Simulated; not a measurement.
# Gd4C4B3, a composed functional: a self-consistent calculation at fixed positions

Program: an electronic-structure code (development build), plane waves with its own PAW datasets. The cell is a slab in vacuum. It was generated, and needn't be a real material.

## Input

Lengths are in Å, energies in eV and positions fractional. Keys for the starting density, mixing and convergence are left out.

```yaml
crystal:
  lattice:
    - [3.616496, 0.0, 0.0]
    - [-0.842813, 11.459429, 0.0]
    - [0.0, 0.0, 13.150917]
  atoms:
    - { symbol: Gd, position: [0.93792, 0.314382, 0.176412], spin: 7.0 }
    - { symbol: Gd, position: [0.981359, 0.626928, 0.075902], spin: 7.0 }
    - { symbol: Gd, position: [0.468699, 0.139669, 0.023895], spin: 7.0 }
    - { symbol: Gd, position: [0.537461, 0.816849, 0.233318], spin: 7.0 }
    - { symbol: C, position: [0.849147, 0.074151, 0.157076] }
    - { symbol: C, position: [0.045258, 0.878985, 0.092947] }
    - { symbol: C, position: [0.412305, 0.322068, 0.055129] }
    - { symbol: C, position: [0.466871, 0.623338, 0.200917] }
    - { symbol: B, position: [0.97618, 0.971367, 0.13958] }
    - { symbol: B, position: [0.475412, 0.44448, 0.077249] }
    - { symbol: B, position: [0.522807, 0.501604, 0.207187] }
kpoints:
  mp_grid: { grid: [5, 2, 1], shift: [0.0, 0.0, 0.0] }
magnetization:
  spin_polarized: true
scf:
  occupations: { method: gaussian, width: 0.075 }
hamiltonian:
  pseudopotentials: { kind: paw }
  xc:
    exchange: { pbe: { weight: 1.0, kappa: 0.975, mu: 0.2741 } }
    correlation: pbe
basis:
  ecutwfc: 420
```

## Result

- Free energy: -39088.1457 eV per cell, -3553.4678 eV per atom (its zero depends on the PAW datasets)
- Energy extrapolated to zero smearing: -39088.1391 eV per cell
- Valence electrons: 97
- k-points at the start of the run: 6
- Spin: collinear
- Total spin moment of the cell: about 28.7 μB

Electrons near each atom are the smooth valence density's integral over a sphere (radii in Å: Gd 1.40, C 1.06, B 1.15). The spheres may overlap, only waves up to 11 Å⁻¹ are summed, and the values aren't ionic charges. The spin moments are the program's own, from other spheres that don't overlap.

| Atom | Electrons | Spin moment, μB |
|---|---|---|
| Gd 1 | 15.82 | 6.82 |
| Gd 2 | 15.78 | 6.83 |
| Gd 3 | 15.94 | 6.71 |
| Gd 4 | 15.83 | 6.77 |
| C 5 | 4.00 | -0.06 |
| C 6 | 4.02 | -0.06 |
| C 7 | 4.11 | -0.01 |
| C 8 | 4.05 | -0.01 |
| B 9 | 4.50 | 0.00 |
| B 10 | 3.31 | 0.01 |
| B 11 | 3.24 | 0.01 |

Long-wave Fourier components of the smooth valence density, as the integral over the cell of the density times exp(-iG·r), in electrons:

| h k l | d, Å | Re | Im |
|---|---|---|---|
| 0 0 1 | 13.151 | 57.7 | -60.3 |
| 0 1 0 | 11.459 | -1.82 | -1.34 |
| 0 1 1 | 8.640 | 4.86 | -5.54 |
| 0 1 -1 | 8.640 | -7.74 | -12.3 |
| 0 0 2 | 6.575 | -2.09 | -50.8 |
| 0 2 0 | 5.730 | -16.5 | -5.25 |
| 0 1 2 | 5.703 | -1.15 | -6.68 |
| 0 1 -2 | 5.703 | 4.53 | -20.3 |
| 0 2 1 | 5.253 | 3.75 | -2.91 |
| 0 2 -1 | 5.253 | -15.1 | -29.0 |
| 0 0 3 | 4.384 | -11.4 | -10.5 |
| 0 2 2 | 4.320 | 5.12 | -22.3 |
| 0 2 -2 | 4.320 | 11.0 | -33.2 |
| 0 1 3 | 4.094 | 0.21 | 3.66 |

This state isn't known to be the ground state.
